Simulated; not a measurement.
# Ag4Na2, HSE06: a self-consistent calculation at fixed positions

Program: an electronic-structure code (development build), plane waves with its own PAW datasets. The cell is strained, with displaced atoms. It was generated, and needn't be a real material.

## Input

Lengths are in Å, energies in eV and positions fractional. Keys for the starting density, mixing and convergence are left out.

```yaml
crystal:
  lattice:
    - [0.009786, 4.014861, 4.105086]
    - [3.982698, 0.019626, 4.095245]
    - [4.019611, 4.041934, -0.017287]
  atoms:
    - { symbol: Ag, position: [0.634711, 0.61987, 0.641803] }
    - { symbol: Ag, position: [0.121851, 0.635423, 0.631639] }
    - { symbol: Ag, position: [0.604082, 0.648354, 0.100516] }
    - { symbol: Ag, position: [0.644237, 0.056238, 0.67374] }
    - { symbol: Na, position: [0.983667, 0.030296, 0.954232] }
    - { symbol: Na, position: [0.226762, 0.271262, 0.237358] }
kpoints:
  mp_grid: { grid: [2, 2, 2], shift: [0, 0, 0] }
magnetization:
  spin_polarized: false
scf:
  occupations: { method: fermi_dirac }
hamiltonian:
  pseudopotentials: { kind: paw }
  xc: hse06
basis:
  ecutwfc: 420
```

## Result

The hybrid ran on the mesh above. Its free energy and density were then corrected to a 4×4×4 mesh, by adding the change that a PBE run showed between the two meshes.

- Free energy: -33347.7594 eV per cell, -5557.9599 eV per atom (its zero depends on the PAW datasets)
- Valence electrons: 94
- k-points at the start of the run: 8
- Spin: not polarised

Electrons near each atom are the smooth valence density's integral over a sphere (radii in Å: Ag 1.40, Na 1.40). The spheres may overlap, only waves up to 11 Å⁻¹ are summed, and the values aren't ionic charges.

| Atom | Electrons |
|---|---|
| Ag 1 | 18.11 |
| Ag 2 | 18.10 |
| Ag 3 | 18.18 |
| Ag 4 | 18.23 |
| Na 5 | 8.28 |
| Na 6 | 8.26 |

Long-wave Fourier components of the smooth valence density, as its integral over the cell times exp(-iG·r), in electrons:

| h k l | d, Å | Re | Im |
|---|---|---|---|
| 0 0 1 | 4.697 | -7.29 | 23.4 |
| 1 1 1 | 4.670 | -13.5 | -15.4 |
| 1 0 0 | 4.654 | -12.7 | 16.2 |
| 0 1 0 | 4.639 | -10.1 | 21.0 |
| 1 1 0 | 4.109 | -4.64 | -1.48 |
| 1 0 1 | 4.018 | -13.0 | 2.10 |
| 0 1 1 | 3.996 | -4.70 | 1.12 |
| 0 1 -1 | 2.875 | 15.8 | -7.59 |
| 1 0 -1 | 2.874 | 12.8 | 1.57 |
| 2 1 1 | 2.870 | 12.3 | 8.53 |
| 1 2 1 | 2.855 | 14.1 | -6.07 |
| 1 1 2 | 2.850 | 12.4 | -1.64 |
| 1 -1 0 | 2.817 | 13.7 | 11.1 |
| 1 1 -1 | 2.475 | 21.4 | -19.5 |

This state isn't known to be the ground state.
